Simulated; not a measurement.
# PbAuHo, PBE +U: a self-consistent calculation at fixed positions

Program: an electronic-structure code (development build), plane waves with its own PAW datasets. The cell is strained, with displaced atoms. It was generated, and needn't be a real material.

## Input

Lengths are in Å, energies in eV and positions fractional. Keys for the starting density, mixing and convergence are left out.

```yaml
crystal:
  lattice:
    - [-0.009701, 3.298943, 3.262562]
    - [3.438969, -0.026099, 3.27896]
    - [3.493187, 3.369558, -0.080317]
  atoms:
    - { symbol: Pb, position: [0.998016, 0.006303, 0.002702] }
    - { symbol: Au, position: [0.262455, 0.253818, 0.260743] }
    - { symbol: Ho, position: [0.486624, 0.489848, 0.510726], spin: 4.0 }
kpoints:
  mp_grid: { grid: [5, 5, 5], shift: [0.0, 0.5, 0.0] }
magnetization:
  spin_polarized: true
  magnetic_field: 62.79
scf:
  occupations: { method: fermi_dirac }
hamiltonian:
  pseudopotentials: { kind: paw }
  xc: pbe
  hubbard:
    projectors: all-electron-ortho-atomic
    sites: [{ species: Ho, l: f, u_eff: 7.0 }]
basis:
  ecutwfc: 420
```

## Result

- Free energy: -36376.1880 eV per cell, -12125.3960 eV per atom (its zero depends on the PAW datasets)
- Energy extrapolated to zero smearing: -36376.1822 eV per cell
- Valence electrons: 54
- k-points at the start of the run: 63
- Spin: collinear
- Total spin moment of the cell: about 4.0 μB

Electrons near each atom are the smooth valence density's integral over a sphere (radii in Å: Pb 1.40, Au 1.40, Ho 1.40). The spheres may overlap, only waves up to 11 Å⁻¹ are summed, and the values aren't ionic charges. The spin moments are the program's own, from other spheres that don't overlap.

| Atom | Electrons | Spin moment, μB |
|---|---|---|
| Pb 1 | 12.16 | -0.01 |
| Au 2 | 18.02 | -0.02 |
| Ho 3 | 18.78 | 4.02 |

Eigenvalues of the Hubbard occupation matrices (spin up; spin down):

- Ho 3 4f: 1.00 1.00 1.00 1.00 1.00 1.00 1.00; 0.00 0.01 0.01 0.01 1.00 1.00 1.00

Long-wave Fourier components of the smooth valence density, as its integral over the cell times exp(-iG·r), in electrons:

| h k l | d, Å | Re | Im |
|---|---|---|---|
| 0 0 1 | 3.976 | -7.09 | -13.4 |
| 0 1 0 | 3.893 | -6.46 | -15.5 |
| 1 0 0 | 3.865 | -7.19 | -15.2 |
| 1 1 1 | 3.849 | -3.69 | 12.2 |
| 0 1 1 | 3.470 | 10.2 | 0.68 |
| 1 0 1 | 3.346 | 10.0 | 2.07 |
| 1 1 0 | 3.309 | 9.69 | 3.17 |
| 1 1 2 | 2.424 | 26.0 | -2.41 |
| 1 0 -1 | 2.417 | 26.1 | 1.77 |
| 1 -1 0 | 2.394 | 25.9 | 0.02 |
| 0 1 -1 | 2.388 | 25.7 | 1.73 |
| 1 2 1 | 2.373 | 25.3 | -0.63 |
| 2 1 1 | 2.320 | 24.5 | -0.56 |
| 0 1 2 | 2.101 | -3.97 | 7.76 |

This state isn't known to be the ground state. An open f shell has many self-consistent states, and a run often ends in a higher one.
